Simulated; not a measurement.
# Fe4B2, a composed functional: a self-consistent calculation at fixed positions

Program: an electronic-structure code (development build), plane waves with its own PAW datasets. The cell matches entry 1010474 of the Crystallography Open Database, at 1.043 times its volume per atom.

## Input

Lengths are in Å, energies in eV and positions fractional. Keys for the starting density, mixing and convergence are left out.

```yaml
crystal:
  lattice:
    - [-2.58563582, 2.58563582, 2.15004822]
    - [2.58563582, -2.58563582, 2.15004822]
    - [2.58563582, 2.58563582, -2.15004822]
  atoms:
    - { symbol: Fe, position: [0.417, 0.417, 0.334] }
    - { symbol: Fe, position: [0.583, 0.917, 0.0] }
    - { symbol: Fe, position: [0.083, 0.083, 0.666] }
    - { symbol: Fe, position: [0.917, 0.583, 0.0] }
    - { symbol: B, position: [0.0, 0.5, 0.5] }
    - { symbol: B, position: [0.5, 0.0, 0.5] }
kpoints:
  mp_grid: { grid: [5, 5, 5], shift: [0.0, 0.0, 0.0] }
magnetization:
  spin_polarized: false
scf:
  occupations: { method: fermi_dirac }
  lower_state_search: "off"
hamiltonian:
  pseudopotentials: { kind: paw }
  xc: { exchange: { b88: 0.71, slater: 0.29 }, correlation: pbe }
basis:
  ecutwfc: 420
```

## Result

- Free energy: -18148.0286 eV per cell, -3024.6714 eV per atom (its zero depends on the PAW datasets)
- Energy extrapolated to zero smearing: -18147.8231 eV per cell
- Valence electrons: 70
- k-points at the start of the run: 18
- Spin: not polarised

Electrons near each atom are the smooth valence density's integral over a sphere (radii in Å: Fe 1.40, B 1.15). The spheres may overlap, only waves up to 11 Å⁻¹ are summed, and the values aren't ionic charges.

| Atom | Electrons |
|---|---|
| Fe 1 | 16.18 |
| Fe 2 | 16.18 |
| Fe 3 | 16.18 |
| Fe 4 | 16.18 |
| B 5 | 3.01 |
| B 6 | 3.01 |

Long-wave Fourier components of the smooth valence density, as its integral over the cell times exp(-iG·r), in electrons:

| h k l | d, Å | Re | Im |
|---|---|---|---|
| 0 0 1 | 3.657 | 9.05 | 0.00 |
| 1 -1 0 | 3.657 | 9.05 | 0.00 |
| 1 -1 1 | 2.586 | -18.9 | 0.00 |
| 1 -1 -1 | 2.586 | -18.9 | 0.00 |
| 1 1 -1 | 2.150 | -34.4 | 0.00 |
| 0 1 1 | 2.037 | 0.00 | 25.4 |
| 0 1 -2 | 2.037 | 0.00 | 25.4 |
| 1 0 1 | 2.037 | 0.00 | 25.4 |
| 1 0 -2 | 2.037 | 0.00 | 25.4 |
| 1 -2 0 | 2.037 | 0.00 | 25.4 |
| 1 -2 1 | 2.037 | 0.00 | 25.4 |
| 2 -1 0 | 2.037 | 0.00 | -25.4 |
| 2 -1 -1 | 2.037 | 0.00 | -25.4 |
| 0 2 -1 | 1.853 | -8.31 | 0.00 |

This state isn't known to be the ground state.
